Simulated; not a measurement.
# CsP3Zn4, PBE: a self-consistent calculation at fixed positions

Program: an electronic-structure code (development build), plane waves with its own PAW datasets. The cell is strained, with displaced atoms. It was generated, and needn't be a real material.

## Input

Lengths are in Å, energies in eV and positions fractional. Keys for the starting density, mixing and convergence are left out.

```yaml
crystal:
  lattice:
    - [4.206194, 0.074762, -0.100428]
    - [0.074762, 4.071149, 0.030841]
    - [-0.254003, 0.078004, 10.33321]
  atoms:
    - { symbol: Cs, position: [0.0147, 0.997687, 0.502723], spin: 0.125 }
    - { symbol: P, position: [0.511223, 0.486033, 0.277392], spin: 0.125 }
    - { symbol: P, position: [0.503827, 0.508564, 0.72247], spin: 0.125 }
    - { symbol: P, position: [0.997443, 0.008183, 0.004073], spin: 0.125 }
    - { symbol: Zn, position: [0.002198, 0.485751, 0.156377], spin: 0.125 }
    - { symbol: Zn, position: [0.498457, 0.990065, 0.154898], spin: 0.125 }
    - { symbol: Zn, position: [0.013988, 0.505785, 0.849224], spin: 0.125 }
    - { symbol: Zn, position: [0.512724, 0.997643, 0.847035], spin: 0.125 }
kpoints:
  mp_grid: { grid: [4, 5, 2], shift: [0.0, 0.0, 0.5] }
magnetization:
  spin_polarized: true
scf:
  occupations: { method: fermi_dirac, width: 0.061 }
hamiltonian:
  pseudopotentials: { kind: paw }
  xc: pbe
basis:
  ecutwfc: 420
total_charge: 1.0
```

## Result

- Free energy: -21223.2680 eV per cell, -2652.9085 eV per atom (its zero depends on the PAW datasets)
- Energy extrapolated to zero smearing: -21223.2533 eV per cell
- Valence electrons: 71
- k-points at the start of the run: 20
- Spin: collinear, with every site's spin moment under 0.01 μB

Electrons near each atom are the smooth valence density's integral over a sphere (radii in Å: Cs 1.40, P 1.39, Zn 1.40). The spheres may overlap, only waves up to 11 Å⁻¹ are summed, and the values aren't ionic charges.

| Atom | Electrons |
|---|---|
| Cs 1 | 6.66 |
| P 2 | 4.43 |
| P 3 | 4.40 |
| P 4 | 4.49 |
| Zn 5 | 11.22 |
| Zn 6 | 11.26 |
| Zn 7 | 11.18 |
| Zn 8 | 11.23 |

Long-wave Fourier components of the smooth valence density, as its integral over the cell times exp(-iG·r), in electrons:

| h k l | d, Å | Re | Im |
|---|---|---|---|
| 0 0 1 | 10.323 | 21.2 | -0.29 |
| 0 0 2 | 5.162 | -12.0 | -0.04 |
| 1 0 0 | 4.200 | 1.77 | -0.42 |
| 0 1 0 | 4.069 | 1.77 | 0.05 |
| 1 0 -1 | 3.959 | -0.82 | 0.37 |
| 1 0 1 | 3.826 | -0.77 | 0.11 |
| 0 1 1 | 3.807 | -1.86 | 0.07 |
| 0 1 -1 | 3.764 | 0.13 | -0.16 |
| 0 0 3 | 3.441 | -34.2 | 1.26 |
| 1 0 -2 | 3.339 | 10.2 | -0.31 |
| 0 1 2 | 3.221 | 8.67 | -0.41 |
| 1 0 2 | 3.183 | 9.00 | -0.45 |
| 0 1 -2 | 3.170 | 9.47 | 0.32 |
| 1 1 0 | 2.978 | -25.1 | -0.06 |

This state isn't known to be the ground state.
